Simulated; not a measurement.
# YGa4Ti2, PBE: a self-consistent calculation at fixed positions

Program: an electronic-structure code (development build), plane waves with its own PAW datasets. The cell is strained, with displaced atoms. It was generated, and needn't be a real material.

## Input

Lengths are in Å, energies in eV and positions fractional. Keys for the starting density, mixing and convergence are left out.

```yaml
crystal:
  lattice:
    - [-3.525909, 3.480621, 2.902778]
    - [3.398364, -3.50898, 2.781382]
    - [3.411573, 3.394644, -2.937487]
  atoms:
    - { symbol: "Y", position: [0.939757, 0.963247, 0.968498] }
    - { symbol: Ga, position: [0.310244, 0.316827, 0.550968] }
    - { symbol: Ga, position: [0.331542, 0.758821, 0.102485] }
    - { symbol: Ga, position: [0.697716, 0.69224, 0.441823] }
    - { symbol: Ga, position: [0.700714, 0.388007, 0.033958] }
    - { symbol: Ti, position: [0.755714, 0.263181, 0.485092] }
    - { symbol: Ti, position: [0.272368, 0.821101, 0.530582] }
kpoints:
  mp_grid: { grid: [4, 4, 4], shift: [0.5, 0.5, 0.0] }
magnetization:
  spin_polarized: false
scf:
  occupations: { method: fermi_dirac }
  lower_state_search: "off"
hamiltonian:
  pseudopotentials: { kind: paw }
  xc: pbe
basis:
  ecutwfc: 420
```

## Result

- Free energy: -23981.7075 eV per cell, -3425.9582 eV per atom (its zero depends on the PAW datasets)
- Energy extrapolated to zero smearing: -23981.6110 eV per cell
- Valence electrons: 87
- k-points at the start of the run: 32
- Spin: not polarised

Electrons near each atom are the smooth valence density's integral over a sphere (radii in Å: Y 1.40, Ga 1.40, Ti 1.40). The spheres may overlap, only waves up to 11 Å⁻¹ are summed, and the values aren't ionic charges.

| Atom | Electrons |
|---|---|
| Y 1 | 8.98 |
| Ga 2 | 12.15 |
| Ga 3 | 12.17 |
| Ga 4 | 12.37 |
| Ga 5 | 12.10 |
| Ti 6 | 10.89 |
| Ti 7 | 10.85 |

Long-wave Fourier components of the smooth valence density, as its integral over the cell times exp(-iG·r), in electrons:

| h k l | d, Å | Re | Im |
|---|---|---|---|
| 1 -1 0 | 4.918 | -3.13 | -7.54 |
| 0 0 1 | 4.755 | -12.6 | -6.96 |
| 1 0 -1 | 4.461 | 2.01 | 0.07 |
| 0 1 -1 | 4.402 | -4.72 | 0.78 |
| 1 0 0 | 4.354 | -10.0 | 3.91 |
| 0 1 0 | 4.265 | -5.31 | 4.80 |
| 1 -1 1 | 3.436 | -6.95 | 4.38 |
| 1 -1 -1 | 3.401 | -8.30 | -7.93 |
| 1 1 -1 | 2.840 | 24.8 | 2.58 |
| 2 -1 -1 | 2.757 | 18.2 | 11.2 |
| 2 -1 0 | 2.740 | 13.4 | 6.52 |
| 1 -2 1 | 2.715 | 23.8 | 7.98 |
| 1 0 -2 | 2.709 | 13.3 | -0.17 |
| 0 1 -2 | 2.705 | -3.70 | -5.80 |

This state isn't known to be the ground state.
